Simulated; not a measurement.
# Lu4Mo2Si4C2, a composed functional: a self-consistent calculation at fixed positions

Program: an electronic-structure code (development build), plane waves with its own PAW datasets. The cell is a known structure type with other elements put in, then strained and with its atoms displaced. It was generated, and needn't be a real material.

## Input

Lengths are in Å, energies in eV and positions fractional. Keys for the starting density, mixing and convergence are left out.

```yaml
crystal:
  lattice:
    - [6.880946, -0.147927, 0.040561]
    - [-0.147927, 6.841889, 0.055534]
    - [0.024481, 0.033518, 4.152073]
  atoms:
    - { symbol: Lu, position: [0.1955, 0.644398, 0.485818] }
    - { symbol: Lu, position: [0.328883, 0.184368, 0.505308] }
    - { symbol: Lu, position: [0.812986, 0.323332, 0.465772] }
    - { symbol: Lu, position: [0.679531, 0.823223, 0.502874] }
    - { symbol: Mo, position: [0.002834, 0.003263, 0.023043] }
    - { symbol: Mo, position: [0.47873, 0.495403, 0.001313] }
    - { symbol: Si, position: [0.614062, 0.113266, 0.027861] }
    - { symbol: Si, position: [0.895121, 0.610884, 0.997812] }
    - { symbol: Si, position: [0.378656, 0.884285, 0.000129] }
    - { symbol: Si, position: [0.130929, 0.358225, 0.006931] }
    - { symbol: C, position: [0.001343, 0.011027, 0.505924] }
    - { symbol: C, position: [0.503577, 0.495657, 0.464815] }
kpoints:
  mp_grid: { grid: [3, 3, 4], shift: [0.5, 0.0, 0.5] }
magnetization:
  spin_polarized: false
scf:
  occupations: { method: fermi_dirac, width: 0.0132 }
  lower_state_search: "off"
hamiltonian:
  pseudopotentials: { kind: paw }
  xc: { exchange: { pbe: 0.24, rpw86: 0.76 }, correlation: pbe }
basis:
  ecutwfc: 420
```

## Result

- Free energy: -72209.9203 eV per cell, -6017.4934 eV per atom (its zero depends on the PAW datasets)
- Energy extrapolated to zero smearing: -72209.9192 eV per cell
- Valence electrons: 152
- k-points at the start of the run: 18
- Spin: not polarised

Electrons near each atom are the smooth valence density's integral over a sphere (radii in Å: Lu 1.40, Mo 1.40, Si 1.40, C 1.06). The spheres may overlap, only waves up to 11 Å⁻¹ are summed, and the values aren't ionic charges.

| Atom | Electrons |
|---|---|
| Lu 1 | 23.07 |
| Lu 2 | 23.12 |
| Lu 3 | 23.05 |
| Lu 4 | 22.99 |
| Mo 5 | 12.85 |
| Mo 6 | 12.94 |
| Si 7 | 3.68 |
| Si 8 | 3.48 |
| Si 9 | 3.64 |
| Si 10 | 3.74 |
| C 11 | 3.81 |
| C 12 | 3.97 |

Long-wave Fourier components of the smooth valence density, as its integral over the cell times exp(-iG·r), in electrons:

| h k l | d, Å | Re | Im |
|---|---|---|---|
| 1 0 0 | 6.876 | -4.10 | -2.23 |
| 0 1 0 | 6.836 | -4.61 | -4.30 |
| 1 -1 0 | 4.956 | 8.25 | 6.46 |
| 1 1 0 | 4.746 | 5.63 | 5.03 |
| 0 0 1 | 4.151 | -57.4 | -7.67 |
| 0 1 1 | 3.575 | 1.53 | 4.25 |
| 1 0 1 | 3.573 | 6.08 | -4.35 |
| 1 0 -1 | 3.535 | 1.07 | 1.43 |
| 0 1 -1 | 3.523 | 6.16 | -0.82 |
| 2 0 0 | 3.438 | -26.0 | 4.47 |
| 0 2 0 | 3.418 | -16.1 | -2.21 |
| 1 -1 -1 | 3.187 | 20.2 | -7.90 |
| 1 -1 1 | 3.178 | 21.2 | 0.82 |
| 1 1 1 | 3.156 | 21.4 | -8.42 |

This state isn't known to be the ground state.
